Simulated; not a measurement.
# Ni3Tb, LDA +U: a self-consistent calculation at fixed positions

Program: an electronic-structure code (development build), plane waves with its own PAW datasets. The cell is a known structure type with other elements put in, then strained and with its atoms displaced. It was generated, and needn't be a real material.

## Input

Lengths are in Å, energies in eV and positions fractional. Keys for the starting density, mixing and convergence are left out.

```yaml
crystal:
  lattice:
    - [3.893359, -0.070339, 0.015598]
    - [-0.070339, 3.786055, -0.085435]
    - [0.015598, -0.085435, 3.888656]
  atoms:
    - { symbol: Ni, position: [0.986554, 0.502439, 0.500167] }
    - { symbol: Ni, position: [0.486533, 0.995397, 0.497531] }
    - { symbol: Ni, position: [0.513536, 0.510658, 0.991886] }
    - { symbol: Tb, position: [0.003627, 0.015343, 0.012432] }
kpoints:
  mp_grid: { grid: [5, 5, 5], shift: [0.5, 0.5, 0.5] }
magnetization:
  spin_polarized: false
scf:
  occupations: { method: fermi_dirac }
hamiltonian:
  pseudopotentials: { kind: paw }
  xc: lda
  hubbard:
    projectors: all-electron-ortho-atomic
    sites:
      - { species: Ni, l: d, u_eff: 1.64 }
      - { species: Tb, l: f, u_eff: 3.37 }
basis:
  ecutwfc: 420
```

## Result

- Free energy: -27044.9919 eV per cell, -6761.2480 eV per atom (its zero depends on the PAW datasets)
- Energy extrapolated to zero smearing: -27044.9178 eV per cell
- Valence electrons: 73
- k-points at the start of the run: 63
- Spin: not polarised

Electrons near each atom are the smooth valence density's integral over a sphere (radii in Å: Ni 1.38, Tb 1.40). The spheres may overlap, only waves up to 11 Å⁻¹ are summed, and the values aren't ionic charges.

| Atom | Electrons |
|---|---|
| Ni 1 | 17.71 |
| Ni 2 | 17.69 |
| Ni 3 | 17.70 |
| Tb 4 | 17.18 |

Eigenvalues of the Hubbard occupation matrices (for one spin):

- Ni 1 3d: 0.86 0.87 0.88 0.93 0.94
- Ni 2 3d: 0.86 0.86 0.88 0.94 0.94
- Ni 3 3d: 0.86 0.87 0.88 0.93 0.94
- Tb 4 4f: 0.05 0.06 0.07 1.00 1.00 1.00 1.00

Long-wave Fourier components of the smooth valence density, as its integral over the cell times exp(-iG·r), in electrons:

| h k l | d, Å | Re | Im |
|---|---|---|---|
| 1 0 0 | 3.891 | -1.33 | 0.97 |
| 0 0 1 | 3.886 | -1.45 | -0.53 |
| 0 1 0 | 3.781 | -1.50 | 0.36 |
| 0 1 -1 | 2.772 | -2.16 | 0.98 |
| 1 -1 0 | 2.763 | -2.20 | -1.48 |
| 1 0 1 | 2.759 | -2.33 | -0.42 |
| 1 0 -1 | 2.740 | -2.15 | 2.16 |
| 1 1 0 | 2.664 | -2.44 | -5.54 |
| 0 1 1 | 2.652 | -2.49 | -2.38 |
| 1 -1 1 | 2.292 | 43.8 | 2.32 |
| 1 1 -1 | 2.225 | 42.5 | -0.74 |
| 1 -1 -1 | 2.213 | 42.5 | 2.11 |
| 1 1 1 | 2.170 | 41.6 | -0.58 |
| 2 0 0 | 1.946 | 37.6 | 1.39 |

This state isn't known to be the ground state.
